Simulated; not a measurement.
# Mg2, a composed functional: a self-consistent calculation at fixed positions

Program: an electronic-structure code (development build), plane waves with its own PAW datasets. The cell matches entry 9013056 of the Crystallography Open Database, at 0.986 times its volume per atom.

## Input

Lengths are in Å, energies in eV and positions fractional. Keys for the starting density, mixing and convergence are left out.

```yaml
crystal:
  lattice:
    - [1.594003, 2.760892, 0.0]
    - [-1.594003, 2.760892, 0.0]
    - [0.0, 0.0, 5.176344]
  atoms:
    - { symbol: Mg, position: [0.33333, 0.33334, 0.25] }
    - { symbol: Mg, position: [0.66666, 0.66667, 0.75] }
kpoints:
  mp_grid: { grid: [6, 6, 4], shift: [0.0, 0.0, 0.5] }
magnetization:
  spin_polarized: false
scf:
  occupations: { method: cold, width: 0.0981 }
  lower_state_search: "off"
hamiltonian:
  pseudopotentials: { kind: paw }
  xc:
    exchange: { pbe: { weight: 1.0, kappa: 0.728, mu: 0.169 } }
    correlation: pbesol
basis:
  ecutwfc: 420
```

## Result

- Free energy: -3836.7258 eV per cell, -1918.3629 eV per atom (its zero depends on the PAW datasets)
- Energy extrapolated to zero smearing: -3836.7250 eV per cell
- Valence electrons: 20
- k-points at the start of the run: 14
- Spin: not polarised

Electrons near each atom are the smooth valence density's integral over a sphere (radii in Å: Mg 1.40). The spheres may overlap, only waves up to 11 Å⁻¹ are summed, and the values aren't ionic charges.

| Atom | Electrons |
|---|---|
| Mg 1 | 8.90 |
| Mg 2 | 8.90 |

Long-wave Fourier components of the smooth valence density, as its integral over the cell times exp(-iG·r), in electrons:

| h k l | d, Å | Re | Im |
|---|---|---|---|
| 0 1 0 | 2.761 | -6.81 | 0.00 |
| 1 0 0 | 2.761 | -6.81 | 0.00 |
| 1 1 0 | 2.761 | -6.81 | 0.00 |
| 0 0 2 | 2.588 | -13.2 | 0.00 |
| 0 1 1 | 2.436 | -11.0 | 0.00 |
| 0 1 -1 | 2.436 | 11.0 | 0.00 |
| 1 0 1 | 2.436 | -11.0 | 0.00 |
| 1 0 -1 | 2.436 | 11.0 | 0.00 |
| 1 1 1 | 2.436 | 11.0 | 0.00 |
| 1 1 -1 | 2.436 | -11.0 | 0.00 |
| 0 1 2 | 1.888 | 5.57 | 0.00 |
| 0 1 -2 | 1.888 | 5.57 | 0.00 |
| 1 0 2 | 1.888 | 5.57 | 0.00 |
| 1 0 -2 | 1.888 | 5.57 | 0.00 |

This state isn't known to be the ground state.
